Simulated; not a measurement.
# S4CdMo2, PBE with spin-orbit coupling: a self-consistent calculation at fixed positions

Program: an electronic-structure code (development build), plane waves with its own PAW datasets. The cell is a known structure type with other elements put in, at an estimated volume. It was generated, and needn't be a real material.

## Input

Lengths are in Å, energies in eV and positions fractional. Keys for the starting density, mixing and convergence are left out.

```yaml
crystal:
  lattice:
    - [0.0, 5.574126, 0.0]
    - [5.574126, 0.0, 0.0]
    - [2.787063, 2.787063, -5.169391]
  atoms:
    - { symbol: S, position: [0.37, 0.38, 0.74] }
    - { symbol: S, position: [0.62, 0.11, 0.26] }
    - { symbol: S, position: [0.89, 0.88, 0.74] }
    - { symbol: S, position: [0.12, 0.63, 0.26] }
    - { symbol: Cd, position: [0.5, 0.5, 0.0] }
    - { symbol: Mo, position: [0.75, 0.25, 0.5], spin: 2, spin_axis: [0.73631, -0.04502, -0.67514] }
    - { symbol: Mo, position: [0.0, 0.0, 0.0], spin: 2, spin_axis: [0.73631, -0.04502, -0.67514] }
kpoints:
  mp_grid: { grid: [4, 4, 4], shift: [0.0, 0.0, 0.0] }
magnetization:
  noncollinear: true
  spin_orbit: true
scf:
  occupations: { method: fermi_dirac }
hamiltonian:
  pseudopotentials: { kind: paw_fr }
  xc: pbe
basis:
  ecutwfc: 420
```

## Result

- Free energy: -21780.7451 eV per cell, -3111.5350 eV per atom (its zero depends on the PAW datasets)
- Energy extrapolated to zero smearing: -21780.6416 eV per cell
- Valence electrons: 72
- k-points at the start of the run: 64
- Spin: spinor wavefunctions
- Total spin moment of the cell: about (1.8, -0.5, 0.0) μB

Electrons near each atom are the smooth valence density's integral over a sphere (radii in Å: S 1.32, Cd 1.40, Mo 1.40). The spheres may overlap, only waves up to 11 Å⁻¹ are summed, and the values aren't ionic charges. The spin moments are the program's own, under a smooth weight round each atom that overlaps its neighbours', so an atom can show some of a neighbour's spin and they needn't add up to the total.

| Atom | Electrons | Spin moment (x, y, z), μB |
|---|---|---|
| S 1 | 5.49 | 0.04, -0.01, 0.00 |
| S 2 | 5.49 | 0.04, -0.01, 0.00 |
| S 3 | 5.49 | 0.04, -0.01, 0.00 |
| S 4 | 5.49 | 0.04, -0.01, 0.00 |
| Cd 5 | 18.96 | 0.02, -0.01, 0.00 |
| Mo 6 | 12.68 | 0.56, -0.08, -0.01 |
| Mo 7 | 12.70 | 0.59, -0.23, -0.01 |

Long-wave Fourier components of the smooth valence density, as its integral over the cell times exp(-iG·r), in electrons:

| h k l | d, Å | Re | Im |
|---|---|---|---|
| 0 0 1 | 5.169 | 15.9 | 0.00 |
| 0 1 0 | 4.907 | -5.58 | -10.5 |
| 0 1 1 | 4.907 | -5.58 | 10.5 |
| 1 0 0 | 4.907 | -5.58 | 10.5 |
| 1 0 1 | 4.907 | -5.58 | -10.5 |
| 1 1 1 | 3.942 | 15.5 | 0.00 |
| 1 -1 0 | 3.942 | 15.5 | 0.00 |
| 1 1 0 | 3.134 | 29.8 | 11.3 |
| 1 1 2 | 3.134 | 29.8 | -11.3 |
| 1 -1 1 | 3.134 | 29.8 | 11.3 |
| 1 -1 -1 | 3.134 | 29.8 | -11.3 |
| 0 1 2 | 2.931 | -5.97 | -7.66 |
| 0 1 -1 | 2.931 | -5.97 | 7.66 |
| 1 0 2 | 2.931 | -5.97 | 7.66 |

This state isn't known to be the ground state.
